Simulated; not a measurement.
# Os4Nb12, PBE: a self-consistent calculation at fixed positions

Program: an electronic-structure code (development build), plane waves with its own PAW datasets. The cell is a slab in vacuum. It was generated, and needn't be a real material.

## Input

Lengths are in Å, energies in eV and positions fractional. Keys for the starting density, mixing and convergence are left out.

```yaml
crystal:
  lattice:
    - [5.065871, 0.0, 0.0]
    - [0.024873, -5.145068, 0.0]
    - [0.0, 0.0, 23.195536]
  atoms:
    - { symbol: Os, position: [0.002684, 0.011332, 0.087569] }
    - { symbol: Os, position: [0.021155, 0.028145, 0.306667] }
    - { symbol: Os, position: [0.515369, 0.506575, 0.196779] }
    - { symbol: Os, position: [0.477948, 0.521466, 0.417553] }
    - { symbol: Nb, position: [0.993975, 0.246469, 0.201844] }
    - { symbol: Nb, position: [0.979859, 0.297537, 0.41926] }
    - { symbol: Nb, position: [0.761607, 0.507062, 0.081779] }
    - { symbol: Nb, position: [0.754636, 0.502755, 0.308579] }
    - { symbol: Nb, position: [0.005356, 0.738013, 0.191568] }
    - { symbol: Nb, position: [0.989329, 0.808588, 0.421402] }
    - { symbol: Nb, position: [0.260656, 0.502854, 0.084333] }
    - { symbol: Nb, position: [0.255256, 0.505235, 0.301941] }
    - { symbol: Nb, position: [0.50202, 0.995498, 0.028701] }
    - { symbol: Nb, position: [0.461167, 0.016218, 0.252237] }
    - { symbol: Nb, position: [0.493239, 0.01766, 0.138636] }
    - { symbol: Nb, position: [0.506977, 0.0174, 0.363056] }
kpoints:
  mp_grid: { grid: [4, 4, 1], shift: [0.5, 0.0, 0.0] }
magnetization:
  spin_polarized: false
scf:
  occupations: { method: fermi_dirac, width: 0.0123 }
  lower_state_search: "off"
hamiltonian:
  pseudopotentials: { kind: paw }
  xc: pbe
basis:
  ecutwfc: 420
```

## Result

- Free energy: -100159.3155 eV per cell, -6259.9572 eV per atom (its zero depends on the PAW datasets)
- Energy extrapolated to zero smearing: -100159.3120 eV per cell
- Valence electrons: 220
- k-points at the start of the run: 8
- Spin: not polarised

Electrons near each atom are the smooth valence density's integral over a sphere (radii in Å: Os 1.40, Nb 1.40). The spheres may overlap, only waves up to 11 Å⁻¹ are summed, and the values aren't ionic charges.

| Atom | Electrons |
|---|---|
| Os 1 | 14.85 |
| Os 2 | 15.01 |
| Os 3 | 14.95 |
| Os 4 | 14.71 |
| Nb 5 | 11.65 |
| Nb 6 | 11.49 |
| Nb 7 | 11.50 |
| Nb 8 | 11.58 |
| Nb 9 | 11.59 |
| Nb 10 | 11.41 |
| Nb 11 | 11.52 |
| Nb 12 | 11.66 |
| Nb 13 | 11.25 |
| Nb 14 | 11.65 |
| Nb 15 | 11.55 |
| Nb 16 | 11.38 |

Long-wave Fourier components of the smooth valence density, as its integral over the cell times exp(-iG·r), in electrons:

| h k l | d, Å | Re | Im |
|---|---|---|---|
| 0 0 1 | 23.195 | 11.2 | -154 |
| 0 0 2 | 11.598 | -26.3 | -4.10 |
| 0 0 3 | 7.732 | 8.32 | -43.0 |
| 0 0 4 | 5.799 | -22.0 | -6.23 |
| 0 1 0 | 5.145 | -0.33 | -3.08 |
| 1 0 0 | 5.066 | 0.32 | -2.83 |
| 0 1 1 | 5.023 | 8.00 | 2.11 |
| 0 1 -1 | 5.023 | 15.2 | -1.86 |
| 1 0 1 | 4.949 | -9.88 | -2.00 |
| 1 0 -1 | 4.949 | -3.61 | 1.87 |
| 0 1 2 | 4.703 | 3.16 | 0.08 |
| 0 1 -2 | 4.703 | 0.87 | 8.17 |
| 1 0 2 | 4.642 | -1.51 | 4.97 |
| 1 0 -2 | 4.642 | -1.59 | 2.07 |

This state isn't known to be the ground state.
